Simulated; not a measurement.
# Be2C, PBEsol: a self-consistent calculation at fixed positions

Program: an electronic-structure code (development build), plane waves with its own PAW datasets. The cell matches entry 9009053 of the Crystallography Open Database, at 1.032 times its volume per atom.

## Input

Lengths are in Å, energies in eV and positions fractional. Keys for the starting density, mixing and convergence are left out.

```yaml
crystal:
  lattice:
    - [0.0, 2.188092, 2.188092]
    - [2.188092, 0.0, 2.188092]
    - [2.188092, 2.188092, 0.0]
  atoms:
    - { symbol: Be, position: [0.25, 0.25, 0.25] }
    - { symbol: Be, position: [0.75, 0.75, 0.75] }
    - { symbol: C, position: [0.0, 0.0, 0.0] }
kpoints:
  mp_grid: { grid: [7, 7, 7], shift: [0.0, 0.0, 0.0] }
magnetization:
  spin_polarized: false
scf:
  occupations: { method: fermi_dirac }
  lower_state_search: "off"
hamiltonian:
  pseudopotentials: { kind: paw }
  xc: pbesol
basis:
  ecutwfc: 420
```

## Result

- Free energy: -428.1414 eV per cell, -142.7138 eV per atom (its zero depends on the PAW datasets)
- Energy extrapolated to zero smearing: -428.1414 eV per cell
- Valence electrons: 8
- k-points at the start of the run: 20
- Spin: not polarised

Electrons near each atom are the smooth valence density's integral over a sphere (radii in Å: Be 1.31, C 1.06). The spheres may overlap, only waves up to 11 Å⁻¹ are summed, and the values aren't ionic charges.

| Atom | Electrons |
|---|---|
| Be 1 | 3.02 |
| Be 2 | 3.02 |
| C 3 | 4.10 |

Long-wave Fourier components of the smooth valence density, as its integral over the cell times exp(-iG·r), in electrons:

| h k l | d, Å | Re | Im |
|---|---|---|---|
| 0 0 1 | 2.527 | 2.01 | 0.00 |
| 0 1 0 | 2.527 | 2.01 | 0.00 |
| 1 0 0 | 2.527 | 2.01 | 0.00 |
| 1 1 1 | 2.527 | 2.01 | 0.00 |
| 0 1 1 | 2.188 | 1.16 | 0.00 |
| 1 0 1 | 2.188 | 1.16 | 0.00 |
| 1 1 0 | 2.188 | 1.16 | 0.00 |
| 0 1 -1 | 1.547 | 0.38 | 0.00 |
| 1 0 -1 | 1.547 | 0.38 | 0.00 |
| 1 1 2 | 1.547 | 0.38 | 0.00 |
| 1 2 1 | 1.547 | 0.38 | 0.00 |
| 1 -1 0 | 1.547 | 0.38 | 0.00 |
| 2 1 1 | 1.547 | 0.38 | 0.00 |
| 1 1 -1 | 1.319 | 0.17 | 0.00 |

This state isn't known to be the ground state.
